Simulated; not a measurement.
# PbGeS2, PBE: a self-consistent calculation at fixed positions

Program: an electronic-structure code (development build), plane waves with its own PAW datasets. The cell is a known structure type with other elements put in, at an estimated volume. It was generated, and needn't be a real material.

## Input

Lengths are in Å, energies in eV and positions fractional. Keys for the starting density, mixing and convergence are left out.

```yaml
crystal:
  lattice:
    - [1.779576, 3.082314, 0.0]
    - [-1.779576, 3.082314, 0.0]
    - [0.0, 0.0, 6.649611]
  atoms:
    - { symbol: Pb, position: [0.0, 0.0, 0.0] }
    - { symbol: Ge, position: [0.0, 0.0, 0.5] }
    - { symbol: S, position: [0.3333, 0.3334, 0.245] }
    - { symbol: S, position: [0.6667, 0.6666, 0.755] }
kpoints:
  mp_grid: { grid: [6, 6, 3], shift: [0.0, 0.0, 0.0] }
magnetization:
  spin_polarized: false
scf:
  occupations: { method: fermi_dirac }
  lower_state_search: "off"
hamiltonian:
  pseudopotentials: { kind: paw }
  xc: pbe
basis:
  ecutwfc: 420
```

## Result

- Free energy: -18004.5781 eV per cell, -4501.1445 eV per atom (its zero depends on the PAW datasets)
- Energy extrapolated to zero smearing: -18004.5551 eV per cell
- Valence electrons: 40
- k-points at the start of the run: 34
- Spin: not polarised

Electrons near each atom are the smooth valence density's integral over a sphere (radii in Å: Pb 1.40, Ge 1.40, S 1.32). The spheres may overlap, only waves up to 11 Å⁻¹ are summed, and the values aren't ionic charges.

| Atom | Electrons |
|---|---|
| Pb 1 | 12.32 |
| Ge 2 | 12.70 |
| S 3 | 5.49 |
| S 4 | 5.49 |

Long-wave Fourier components of the smooth valence density, as its integral over the cell times exp(-iG·r), in electrons:

| h k l | d, Å | Re | Im |
|---|---|---|---|
| 0 0 1 | 6.650 | -0.38 | 0.00 |
| 0 0 2 | 3.325 | 12.2 | 0.00 |
| 0 1 0 | 3.082 | 14.7 | 0.00 |
| 1 0 0 | 3.082 | 14.7 | 0.00 |
| 1 1 0 | 3.082 | 14.7 | 0.00 |
| 0 1 1 | 2.796 | -6.38 | 0.00 |
| 0 1 -1 | 2.796 | 1.68 | 0.00 |
| 1 1 1 | 2.796 | 1.68 | 0.00 |
| 1 1 -1 | 2.796 | -6.38 | 0.00 |
| 1 0 1 | 2.796 | -6.38 | 0.00 |
| 1 0 -1 | 2.796 | 1.68 | 0.00 |
| 0 1 2 | 2.260 | 14.4 | 0.00 |
| 0 1 -2 | 2.260 | 14.8 | 0.00 |
| 1 0 2 | 2.260 | 14.4 | 0.00 |

This state isn't known to be the ground state.
